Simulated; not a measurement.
# SmO6Ba2Re, PBE: a self-consistent calculation at fixed positions

Program: an electronic-structure code (development build), plane waves with its own PAW datasets. The cell matches entry 1534221 of the Crystallography Open Database, at 0.990 times its volume per atom.

## Input

Lengths are in Å, energies in eV and positions fractional. Keys for the starting density, mixing and convergence are left out.

```yaml
crystal:
  lattice:
    - [0.0, 4.21416793, 4.21416793]
    - [4.21416793, 0.0, 4.21416793]
    - [4.21416793, 4.21416793, 0.0]
  atoms:
    - { symbol: Sm, position: [0.5, 0.5, 0.5], spin: 5.0 }
    - { symbol: O, position: [0.75, 0.25, 0.25] }
    - { symbol: O, position: [0.25, 0.75, 0.25] }
    - { symbol: O, position: [0.25, 0.75, 0.75] }
    - { symbol: O, position: [0.75, 0.25, 0.75] }
    - { symbol: O, position: [0.25, 0.25, 0.75] }
    - { symbol: O, position: [0.75, 0.75, 0.25] }
    - { symbol: Ba, position: [0.25, 0.25, 0.25] }
    - { symbol: Ba, position: [0.75, 0.75, 0.75] }
    - { symbol: Re, position: [0.0, 0.0, 0.0], spin: 2.0 }
kpoints:
  mp_grid: { grid: [4, 4, 4], shift: [0.0, 0.0, 0.0] }
magnetization:
  spin_polarized: true
scf:
  occupations: { method: fermi_dirac }
hamiltonian:
  pseudopotentials: { kind: paw }
  xc: pbe
basis:
  ecutwfc: 420
```

## Result

- Free energy: -34424.5948 eV per cell, -3442.4595 eV per atom (its zero depends on the PAW datasets)
- Energy extrapolated to zero smearing: -34424.4773 eV per cell
- Valence electrons: 87
- k-points at the start of the run: 36 (the crystal's symmetry wasn't imposed)
- Spin: collinear
- Total spin moment of the cell: about 6.9 μB

Electrons near each atom are the smooth valence density's integral over a sphere (radii in Å: Sm 1.40, O 0.95, Ba 1.40, Re 1.40). The spheres may overlap, only waves up to 11 Å⁻¹ are summed, and the values aren't ionic charges. The spin moments are the program's own, from other spheres that don't overlap.

| Atom | Electrons | Spin moment, μB |
|---|---|---|
| Sm 1 | 14.46 | 4.58 |
| O 2 | 5.68 | 0.01 |
| O 3 | 5.68 | 0.01 |
| O 4 | 5.68 | 0.01 |
| O 5 | 5.68 | 0.01 |
| O 6 | 5.68 | 0.01 |
| O 7 | 5.68 | 0.01 |
| Ba 8 | 7.36 | 0.01 |
| Ba 9 | 7.36 | 0.01 |
| Re 10 | 13.54 | 1.16 |

Long-wave Fourier components of the smooth valence density, as its integral over the cell times exp(-iG·r), in electrons:

| h k l | d, Å | Re | Im |
|---|---|---|---|
| 0 0 1 | 4.866 | -0.79 | 0.00 |
| 0 1 0 | 4.866 | -0.79 | 0.00 |
| 1 0 0 | 4.866 | -0.79 | 0.00 |
| 1 1 1 | 4.866 | -0.79 | 0.00 |
| 0 1 1 | 4.214 | 21.4 | 0.00 |
| 1 0 1 | 4.214 | 21.4 | 0.00 |
| 1 1 0 | 4.214 | 21.4 | 0.00 |
| 0 1 -1 | 2.980 | 14.4 | 0.00 |
| 1 0 -1 | 2.980 | 14.4 | 0.00 |
| 1 1 2 | 2.980 | 14.4 | 0.00 |
| 1 -1 0 | 2.980 | 14.4 | 0.00 |
| 1 2 1 | 2.980 | 14.4 | 0.00 |
| 2 1 1 | 2.980 | 14.4 | 0.00 |
| 0 1 2 | 2.541 | -0.60 | 0.00 |

This state isn't known to be the ground state. An open f shell has many self-consistent states, and a run often ends in a higher one.
